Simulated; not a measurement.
# TbBi2ClO4, PBE +U: a self-consistent calculation at fixed positions

Program: an electronic-structure code (development build), plane waves with its own PAW datasets. The cell is strained, with displaced atoms. It was generated, and needn't be a real material.

## Input

Lengths are in Å, energies in eV and positions fractional. Keys for the starting density, mixing and convergence are left out.

```yaml
crystal:
  lattice:
    - [3.892404, -0.05148, 0.075455]
    - [-0.05148, 3.890952, -0.021318]
    - [0.174102, -0.049189, 8.846317]
  atoms:
    - { symbol: Tb, position: [0.998292, 0.979258, 0.004116] }
    - { symbol: Bi, position: [0.554598, 0.530296, 0.689572] }
    - { symbol: Bi, position: [0.473428, 0.469477, 0.279876] }
    - { symbol: Cl, position: [0.000202, 0.991594, 0.481703] }
    - { symbol: O, position: [0.466727, 0.00616, 0.847116] }
    - { symbol: O, position: [0.978477, 0.52825, 0.858088] }
    - { symbol: O, position: [0.497039, 0.925183, 0.166413] }
    - { symbol: O, position: [0.004255, 0.505078, 0.136699] }
kpoints:
  mp_grid: { grid: [5, 5, 2], shift: [0.0, 0.0, 0.5] }
magnetization:
  spin_polarized: true
scf:
  occupations: { method: fermi_dirac }
hamiltonian:
  pseudopotentials: { kind: paw }
  xc: pbe
  hubbard:
    projectors: all-electron-ortho-atomic
    sites: [{ species: Tb, l: f, u_eff: 4.26 }]
basis:
  ecutwfc: 420
```

## Result

- Free energy: -38090.0614 eV per cell, -4761.2577 eV per atom (its zero depends on the PAW datasets)
- Energy extrapolated to zero smearing: -38090.0607 eV per cell
- Valence electrons: 80
- k-points at the start of the run: 25
- Spin: collinear
- Total spin moment of the cell: about 6.0 μB

Electrons near each atom are the smooth valence density's integral over a sphere (radii in Å: Tb 1.40, Bi 1.40, Cl 1.28, O 0.95). The spheres may overlap, only waves up to 11 Å⁻¹ are summed, and the values aren't ionic charges. The spin moments are the program's own, from other spheres that don't overlap.

| Atom | Electrons | Spin moment, μB |
|---|---|---|
| Tb 1 | 16.91 | 5.84 |
| Bi 2 | 12.56 | 0.00 |
| Bi 3 | 12.79 | 0.00 |
| Cl 4 | 6.20 | 0.00 |
| O 5 | 5.61 | 0.00 |
| O 6 | 5.63 | 0.00 |
| O 7 | 5.73 | 0.00 |
| O 8 | 5.70 | 0.00 |

Eigenvalues of the Hubbard occupation matrices (spin up; spin down):

- Tb 1 4f: 1.00 1.00 1.00 1.00 1.00 1.00 1.00; 0.01 0.01 0.01 0.01 0.01 0.03 1.00

Long-wave Fourier components of the smooth valence density, as its integral over the cell times exp(-iG·r), in electrons:

| h k l | d, Å | Re | Im |
|---|---|---|---|
| 0 0 1 | 8.841 | 17.4 | -2.05 |
| 0 0 2 | 4.420 | -4.53 | -2.57 |
| 0 1 0 | 3.890 | -1.40 | 5.18 |
| 1 0 0 | 3.889 | -0.42 | 1.19 |
| 1 0 1 | 3.612 | 10.6 | -0.57 |
| 0 1 -1 | 3.574 | 14.2 | 3.01 |
| 0 1 1 | 3.547 | 10.7 | 2.68 |
| 1 0 -1 | 3.510 | 18.8 | -1.41 |
| 1 0 2 | 2.978 | 31.7 | 1.75 |
| 0 0 3 | 2.947 | 2.60 | 2.00 |
| 0 1 -2 | 2.935 | 22.1 | -2.58 |
| 0 1 2 | 2.905 | 27.6 | 4.20 |
| 1 0 -2 | 2.865 | 26.0 | -2.20 |
| 1 -1 0 | 2.787 | 11.9 | -3.29 |

This state isn't known to be the ground state. An open f shell has many self-consistent states, and a run often ends in a higher one.
